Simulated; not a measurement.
# Lu2As2Mg2, revPBE: a self-consistent calculation at fixed positions

Program: an electronic-structure code (development build), plane waves with its own PAW datasets. The cell is a known structure type with other elements put in, at an estimated volume. It was generated, and needn't be a real material.

## Input

Lengths are in Å, energies in eV and positions fractional. Keys for the starting density, mixing and convergence are left out.

```yaml
crystal:
  lattice:
    - [4.282921, 0.0, 0.0]
    - [0.0, 4.282921, 0.0]
    - [0.0, 0.0, 6.744979]
  atoms:
    - { symbol: Lu, position: [0.0, 0.0, 0.0] }
    - { symbol: Lu, position: [0.5, 0.5, 0.0] }
    - { symbol: As, position: [0.5, 0.0, 0.665] }
    - { symbol: As, position: [0.0, 0.5, 0.335] }
    - { symbol: Mg, position: [0.5, 0.0, 0.25] }
    - { symbol: Mg, position: [0.0, 0.5, 0.75] }
kpoints:
  mp_grid: { grid: [4, 4, 3], shift: [0.0, 0.0, 0.5] }
magnetization:
  spin_polarized: false
scf:
  occupations: { method: fermi_dirac }
  lower_state_search: "off"
hamiltonian:
  pseudopotentials: { kind: paw }
  xc: revpbe
basis:
  ecutwfc: 420
```

## Result

- Free energy: -43053.9393 eV per cell, -7175.6565 eV per atom (its zero depends on the PAW datasets)
- Energy extrapolated to zero smearing: -43053.8785 eV per cell
- Valence electrons: 100
- k-points at the start of the run: 12
- Spin: not polarised

Electrons near each atom are the smooth valence density's integral over a sphere (radii in Å: Lu 1.40, As 1.40, Mg 1.40). The spheres may overlap, only waves up to 11 Å⁻¹ are summed, and the values aren't ionic charges.

| Atom | Electrons |
|---|---|
| Lu 1 | 23.22 |
| Lu 2 | 23.22 |
| As 3 | 13.97 |
| As 4 | 13.97 |
| Mg 5 | 9.23 |
| Mg 6 | 9.23 |

Long-wave Fourier components of the smooth valence density, as its integral over the cell times exp(-iG·r), in electrons:

| h k l | d, Å | Re | Im |
|---|---|---|---|
| 0 0 1 | 6.745 | 31.7 | 0.00 |
| 0 1 1 | 3.616 | 0.00 | 4.02 |
| 0 1 -1 | 3.616 | 0.00 | -4.02 |
| 1 0 1 | 3.616 | 0.00 | -4.02 |
| 1 0 -1 | 3.616 | 0.00 | 4.02 |
| 0 0 2 | 3.373 | 11.4 | 0.00 |
| 1 1 1 | 2.763 | 42.1 | 0.00 |
| 1 1 -1 | 2.763 | 42.1 | 0.00 |
| 1 -1 1 | 2.763 | 42.1 | 0.00 |
| 1 -1 -1 | 2.763 | 42.1 | 0.00 |
| 0 1 2 | 2.650 | 0.00 | -16.2 |
| 0 1 -2 | 2.650 | 0.00 | 16.2 |
| 1 0 2 | 2.650 | 0.00 | 16.2 |
| 1 0 -2 | 2.650 | 0.00 | -16.2 |

This state isn't known to be the ground state.
